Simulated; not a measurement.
# C4Zr2, a composed functional: a self-consistent calculation at fixed positions

Program: an electronic-structure code (development build), plane waves with its own PAW datasets. The cell is a known structure type with other elements put in, at an estimated volume. It was generated, and needn't be a real material.

## Input

Lengths are in Å, energies in eV and positions fractional. Keys for the starting density, mixing and convergence are left out.

```yaml
crystal:
  lattice:
    - [-1.831758, 2.9151, 3.11771]
    - [3.663516, 0.0, 0.0]
    - [1.831758, 2.9151, -3.11771]
  atoms:
    - { symbol: C, position: [0.2158, 0.1648, 0.8862] }
    - { symbol: C, position: [0.6138, 0.1648, 0.2842] }
    - { symbol: C, position: [0.7842, 0.8352, 0.1138] }
    - { symbol: C, position: [0.3862, 0.8352, 0.7158] }
    - { symbol: Zr, position: [0.7877, 0.5377, 0.7123] }
    - { symbol: Zr, position: [0.2123, 0.4623, 0.2877] }
kpoints:
  mp_grid: { grid: [4, 6, 4], shift: [0.0, 0.5, 0.0] }
magnetization:
  spin_polarized: false
scf:
  occupations: { method: fermi_dirac }
  lower_state_search: "off"
hamiltonian:
  pseudopotentials: { kind: paw }
  xc:
    exchange: { pbe: { weight: 1.0, kappa: 1.046, mu: 0.1309 } }
    correlation: { pbe: { weight: 1.0, beta: 0.0378 } }
basis:
  ecutwfc: 420
```

## Result

- Free energy: -9260.7312 eV per cell, -1543.4552 eV per atom (its zero depends on the PAW datasets)
- Energy extrapolated to zero smearing: -9260.6956 eV per cell
- Valence electrons: 40
- k-points at the start of the run: 30
- Spin: not polarised

Electrons near each atom are the smooth valence density's integral over a sphere (radii in Å: C 1.06, Zr 1.40). The spheres may overlap, only waves up to 11 Å⁻¹ are summed, and the values aren't ionic charges.

| Atom | Electrons |
|---|---|
| C 1 | 3.48 |
| C 2 | 3.48 |
| C 3 | 3.48 |
| C 4 | 3.48 |
| Zr 5 | 10.18 |
| Zr 6 | 10.18 |

Long-wave Fourier components of the smooth valence density, as its integral over the cell times exp(-iG·r), in electrons:

| h k l | d, Å | Re | Im |
|---|---|---|---|
| 0 0 1 | 4.259 | -0.60 | 0.00 |
| 1 0 0 | 4.259 | 0.60 | 0.00 |
| 0 1 0 | 3.159 | -7.26 | 0.00 |
| 1 -1 -1 | 3.159 | -7.27 | 0.00 |
| 1 0 -1 | 3.118 | 6.43 | 0.00 |
| 1 0 1 | 2.915 | -4.35 | 0.00 |
| 0 1 -1 | 2.199 | 4.98 | 0.00 |
| 1 1 0 | 2.199 | -4.98 | 0.00 |
| 1 -1 -2 | 2.199 | 4.98 | 0.00 |
| 2 -1 -1 | 2.199 | -4.98 | 0.00 |
| 0 1 2 | 2.142 | 9.08 | 0.00 |
| 1 1 1 | 2.142 | 9.08 | 0.00 |
| 1 -1 1 | 2.142 | 9.08 | 0.00 |
| 2 -1 0 | 2.142 | 9.08 | 0.00 |

This state isn't known to be the ground state.
